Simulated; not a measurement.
# CdGe2Te4, r2SCAN: a self-consistent calculation at fixed positions

Program: an electronic-structure code (development build), plane waves with its own PAW datasets. The cell is a known structure type with other elements put in, at an estimated volume. It was generated, and needn't be a real material.

## Input

Lengths are in Å, energies in eV and positions fractional. Keys for the starting density, mixing and convergence are left out.

```yaml
crystal:
  lattice:
    - [0.0, 5.982186, 0.0]
    - [5.982186, 0.0, 0.0]
    - [2.991093, 2.991093, -5.977847]
  atoms:
    - { symbol: Cd, position: [0.0, 0.0, 0.0] }
    - { symbol: Ge, position: [0.5, 0.5, 0.0] }
    - { symbol: Ge, position: [0.75, 0.25, 0.5] }
    - { symbol: Te, position: [0.37, 0.39, 0.74] }
    - { symbol: Te, position: [0.61, 0.11, 0.26] }
    - { symbol: Te, position: [0.89, 0.87, 0.74] }
    - { symbol: Te, position: [0.13, 0.63, 0.26] }
kpoints:
  mp_grid: { grid: [4, 4, 3], shift: [0.0, 0.0, 0.0] }
magnetization:
  spin_polarized: false
scf:
  occupations: { method: gaussian, width: 0.2849 }
  lower_state_search: "off"
hamiltonian:
  pseudopotentials: { kind: paw }
  xc: r2scan
basis:
  ecutwfc: 500
```

## Result

- Free energy: -44852.6752 eV per cell, -6407.5250 eV per atom (its zero depends on the PAW datasets)
- Energy extrapolated to zero smearing: -44852.5721 eV per cell
- Valence electrons: 112
- k-points at the start of the run: 26
- Spin: not polarised

Electrons near each atom are the smooth valence density's integral over a sphere (radii in Å: Cd 1.40, Ge 1.40, Te 1.40). The spheres may overlap, only waves up to 11 Å⁻¹ are summed, and the values aren't ionic charges.

| Atom | Electrons |
|---|---|
| Cd 1 | 19.03 |
| Ge 2 | 12.98 |
| Ge 3 | 12.98 |
| Te 4 | 14.22 |
| Te 5 | 14.22 |
| Te 6 | 14.22 |
| Te 7 | 14.22 |

Long-wave Fourier components of the smooth valence density, as its integral over the cell times exp(-iG·r), in electrons:

| h k l | d, Å | Re | Im |
|---|---|---|---|
| 0 0 1 | 5.978 | 14.3 | 0.00 |
| 0 1 0 | 5.350 | 5.22 | -9.62 |
| 0 1 1 | 5.350 | 5.22 | 9.62 |
| 1 0 0 | 5.350 | 5.23 | 9.62 |
| 1 0 1 | 5.350 | 5.23 | -9.62 |
| 1 1 1 | 4.230 | 15.8 | 0.00 |
| 1 -1 0 | 4.230 | 15.8 | 0.00 |
| 1 1 0 | 3.453 | 35.4 | 41.8 |
| 1 1 2 | 3.453 | 35.4 | -41.8 |
| 1 -1 1 | 3.453 | 35.4 | 41.8 |
| 1 -1 -1 | 3.453 | 35.4 | -41.8 |
| 0 1 2 | 3.317 | 4.20 | -11.6 |
| 0 1 -1 | 3.317 | 4.20 | 11.6 |
| 1 0 2 | 3.317 | 4.20 | 11.6 |

This state isn't known to be the ground state.
